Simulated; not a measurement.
# Eu2NbO6, PBE: a self-consistent calculation at fixed positions

Program: an electronic-structure code (development build), plane waves with its own PAW datasets. The cell is a crystal's, with a point defect. It was generated, and needn't be a real material.

## Input

Lengths are in Å, energies in eV and positions fractional. Keys for the starting density, mixing and convergence are left out.

```yaml
crystal:
  lattice:
    - [-3.071071, 4.025346, 3.069842]
    - [5.740571, -0.169872, -0.160956]
    - [2.830923, 3.760643, -2.936169]
  atoms:
    - { symbol: Eu, position: [0.247348, 0.002945, 0.253601] }
    - { symbol: Eu, position: [0.760354, 0.006269, 0.740464] }
    - { symbol: Nb, position: [0.995755, 0.49872, 0.998721] }
    - { symbol: O, position: [0.706998, 0.454667, 0.788172] }
    - { symbol: O, position: [0.279292, 0.527161, 0.204951] }
    - { symbol: O, position: [0.221526, 0.495001, 0.729492] }
    - { symbol: O, position: [0.766492, 0.98965, 0.276143] }
    - { symbol: O, position: [0.760119, 0.507498, 0.276209] }
    - { symbol: O, position: [0.226967, 0.997832, 0.731448] }
kpoints:
  mp_grid: { grid: [4, 5, 4], shift: [0.5, 0.5, 0.5] }
magnetization:
  spin_polarized: false
scf:
  occupations: { method: fermi_dirac }
  lower_state_search: "off"
hamiltonian:
  pseudopotentials: { kind: paw }
  xc: pbe
basis:
  ecutwfc: 420
```

## Result

- Free energy: -25482.1780 eV per cell, -2831.3531 eV per atom (its zero depends on the PAW datasets)
- Energy extrapolated to zero smearing: -25481.3557 eV per cell
- Valence electrons: 83
- k-points at the start of the run: 40
- Spin: not polarised

Electrons near each atom are the smooth valence density's integral over a sphere (radii in Å: Eu 1.40, Nb 1.40, O 0.95). The spheres may overlap, only waves up to 11 Å⁻¹ are summed, and the values aren't ionic charges.

| Atom | Electrons |
|---|---|
| Eu 1 | 14.44 |
| Eu 2 | 14.44 |
| Nb 3 | 11.98 |
| O 4 | 5.57 |
| O 5 | 5.59 |
| O 6 | 5.55 |
| O 7 | 5.54 |
| O 8 | 5.50 |
| O 9 | 5.57 |

Long-wave Fourier components of the smooth valence density, as its integral over the cell times exp(-iG·r), in electrons:

| h k l | d, Å | Re | Im |
|---|---|---|---|
| 1 -1 0 | 4.746 | -7.90 | -0.25 |
| 1 0 0 | 4.738 | 10.7 | 0.22 |
| 0 0 1 | 4.599 | 7.87 | 0.18 |
| 0 1 1 | 4.486 | -9.47 | -0.24 |
| 1 -1 -1 | 4.203 | 4.93 | 0.75 |
| 0 1 0 | 3.981 | 4.72 | -0.85 |
| 1 0 1 | 3.886 | -5.07 | 0.14 |
| 2 -1 0 | 2.951 | -16.7 | 1.37 |
| 1 0 -1 | 2.918 | 15.2 | -1.57 |
| 1 -2 -1 | 2.863 | 16.0 | -1.00 |
| 1 -1 1 | 2.809 | -16.1 | -1.29 |
| 0 1 2 | 2.764 | -15.9 | 0.25 |
| 1 1 1 | 2.754 | -15.4 | 1.39 |
| 2 -1 -1 | 2.560 | -0.46 | -0.19 |

This state isn't known to be the ground state.
